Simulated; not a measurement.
# Mn2Fe4O8, r2SCAN: a self-consistent calculation at fixed positions

Program: an electronic-structure code (development build), plane waves with its own PAW datasets. The cell is a known structure type with other elements put in, then strained and with its atoms displaced. It was generated, and needn't be a real material.

## Input

Lengths are in Å, energies in eV and positions fractional. Keys for the starting density, mixing and convergence are left out.

```yaml
crystal:
  lattice:
    - [-0.059004, 4.513552, 4.440569]
    - [4.362511, 0.095308, 4.286258]
    - [4.220007, 4.216736, 0.237812]
  atoms:
    - { symbol: Mn, position: [0.983112, 0.976457, 0.018202] }
    - { symbol: Mn, position: [0.230227, 0.21577, 0.236687] }
    - { symbol: Fe, position: [0.62326, 0.600871, 0.636385] }
    - { symbol: Fe, position: [0.154593, 0.617598, 0.629656] }
    - { symbol: Fe, position: [0.647074, 0.707322, 0.027461] }
    - { symbol: Fe, position: [0.67082, 0.107086, 0.636243] }
    - { symbol: O, position: [0.409145, 0.339731, 0.397917] }
    - { symbol: O, position: [0.368, 0.89536, 0.884912] }
    - { symbol: O, position: [0.356749, 0.412925, 0.92834] }
    - { symbol: O, position: [0.878769, 0.417156, 0.840976] }
    - { symbol: O, position: [0.870172, 0.372716, 0.34414] }
    - { symbol: O, position: [0.91192, 0.881033, 0.870933] }
    - { symbol: O, position: [0.431861, 0.776415, 0.392111] }
    - { symbol: O, position: [0.822076, 0.883869, 0.418545] }
kpoints:
  mp_grid: { grid: [4, 4, 4], shift: [0.5, 0.0, 0.5] }
magnetization:
  spin_polarized: false
scf:
  occupations: { method: gaussian, width: 0.0765 }
  lower_state_search: "off"
hamiltonian:
  pseudopotentials: { kind: paw }
  xc: r2scan
basis:
  ecutwfc: 500
```

## Result

- Free energy: -30286.1692 eV per cell, -2163.2978 eV per atom (its zero depends on the PAW datasets)
- Energy extrapolated to zero smearing: -30286.1485 eV per cell
- Valence electrons: 142
- k-points at the start of the run: 32
- Spin: not polarised

Electrons near each atom are the smooth valence density's integral over a sphere (radii in Å: Mn 1.40, Fe 1.40, O 0.95). The spheres may overlap, only waves up to 11 Å⁻¹ are summed, and the values aren't ionic charges.

| Atom | Electrons |
|---|---|
| Mn 1 | 15.60 |
| Mn 2 | 15.57 |
| Fe 3 | 15.90 |
| Fe 4 | 15.64 |
| Fe 5 | 15.99 |
| Fe 6 | 15.88 |
| O 7 | 5.46 |
| O 8 | 5.59 |
| O 9 | 5.85 |
| O 10 | 5.60 |
| O 11 | 5.64 |
| O 12 | 5.88 |
| O 13 | 5.71 |
| O 14 | 5.65 |

Long-wave Fourier components of the smooth valence density, as the integral over the cell of the density times exp(-iG·r), in electrons:

| h k l | d, Å | Re | Im |
|---|---|---|---|
| 1 0 0 | 5.150 | -4.79 | 12.2 |
| 1 1 1 | 5.061 | -16.6 | -1.46 |
| 0 1 0 | 4.907 | -1.81 | 13.5 |
| 0 0 1 | 4.696 | -1.11 | 14.8 |
| 0 1 1 | 4.316 | -2.66 | -1.56 |
| 1 0 1 | 4.300 | -3.91 | -4.24 |
| 1 1 0 | 4.231 | -1.33 | 1.56 |
| 2 1 1 | 3.165 | 18.6 | 4.44 |
| 1 -1 0 | 3.122 | 22.2 | 11.0 |
| 1 2 1 | 3.056 | 17.1 | -3.74 |
| 1 0 -1 | 2.988 | 24.0 | 2.83 |
| 1 1 2 | 2.976 | 21.4 | 1.41 |
| 0 1 -1 | 2.886 | 27.3 | 13.1 |
| 2 0 1 | 2.690 | 27.9 | 13.4 |

This state isn't known to be the ground state. Spin polarisation was switched off, and a magnetic state may lie much lower.
